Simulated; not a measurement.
# Pt4Sb4Se4, a composed functional: a self-consistent calculation at fixed positions

Program: an electronic-structure code (development build), plane waves with its own PAW datasets. The cell is a known structure type with other elements put in, at an estimated volume, with no exact symmetry. It was generated, and needn't be a real material.

## Input

Lengths are in Å, energies in eV and positions fractional. Keys for the starting density, mixing and convergence are left out.

```yaml
crystal:
  lattice:
    - [6.37234492, 8.842e-05, 0.05240843]
    - [8.842e-05, 6.49402148, 0.00415979]
    - [0.05240843, 0.00415979, 6.56058416]
  atoms:
    - { symbol: Pt, position: [0.266839, 0.746019, 0.233699] }
    - { symbol: Pt, position: [0.245848, 0.239183, 0.726441] }
    - { symbol: Pt, position: [0.731462, 0.737002, 0.754852] }
    - { symbol: Pt, position: [0.730758, 0.245963, 0.244476] }
    - { symbol: Sb, position: [0.132314, 0.112785, 0.151011] }
    - { symbol: Sb, position: [0.365813, 0.856997, 0.622007] }
    - { symbol: Sb, position: [0.628885, 0.383039, 0.870013] }
    - { symbol: Sb, position: [0.874238, 0.615182, 0.364309] }
    - { symbol: Se, position: [0.644686, 0.868704, 0.124976] }
    - { symbol: Se, position: [0.882337, 0.12032, 0.607276] }
    - { symbol: Se, position: [0.102769, 0.627664, 0.84796] }
    - { symbol: Se, position: [0.341293, 0.379145, 0.380296] }
kpoints:
  mp_grid: { grid: [3, 3, 3], shift: [0.0, 0.0, 0.5] }
magnetization:
  spin_polarized: false
scf:
  occupations: { method: fermi_dirac }
  lower_state_search: "off"
hamiltonian:
  pseudopotentials: { kind: paw }
  xc: { exchange: { slater: 0.12, pbe: 0.88 }, correlation: pbe }
basis:
  ecutwfc: 420
```

## Result

- Free energy: -97574.5000 eV per cell, -8131.2083 eV per atom (its zero depends on the PAW datasets)
- Energy extrapolated to zero smearing: -97574.4094 eV per cell
- Valence electrons: 196
- k-points at the start of the run: 14
- Spin: not polarised

Electrons near each atom are the smooth valence density's integral over a sphere (radii in Å: Pt 1.40, Sb 1.40, Se 1.40). The spheres may overlap, only waves up to 11 Å⁻¹ are summed, and the values aren't ionic charges.

| Atom | Electrons |
|---|---|
| Pt 1 | 17.01 |
| Pt 2 | 16.96 |
| Pt 3 | 17.10 |
| Pt 4 | 16.96 |
| Sb 5 | 13.04 |
| Sb 6 | 13.10 |
| Sb 7 | 13.08 |
| Sb 8 | 13.04 |
| Se 9 | 15.01 |
| Se 10 | 14.93 |
| Se 11 | 14.97 |
| Se 12 | 15.05 |

Long-wave Fourier components of the smooth valence density, as its integral over the cell times exp(-iG·r), in electrons:

| h k l | d, Å | Re | Im |
|---|---|---|---|
| 0 0 1 | 6.560 | -4.42 | -1.21 |
| 0 1 0 | 6.494 | -1.83 | 2.70 |
| 1 0 0 | 6.372 | 0.75 | -0.49 |
| 0 1 1 | 4.618 | -2.53 | 5.10 |
| 0 1 -1 | 4.612 | 2.69 | 11.8 |
| 1 0 1 | 4.608 | -3.23 | 10.9 |
| 1 1 0 | 4.548 | -1.55 | -0.67 |
| 1 -1 0 | 4.548 | 2.65 | 3.92 |
| 1 0 -1 | 4.534 | -2.93 | 3.22 |
| 1 1 1 | 3.760 | 1.04 | -17.6 |
| 1 -1 1 | 3.756 | -0.98 | 12.1 |
| 1 -1 -1 | 3.719 | -7.56 | -22.7 |
| 1 1 -1 | 3.716 | -3.83 | 18.3 |
| 0 0 2 | 3.280 | -51.1 | -5.91 |

This state isn't known to be the ground state.
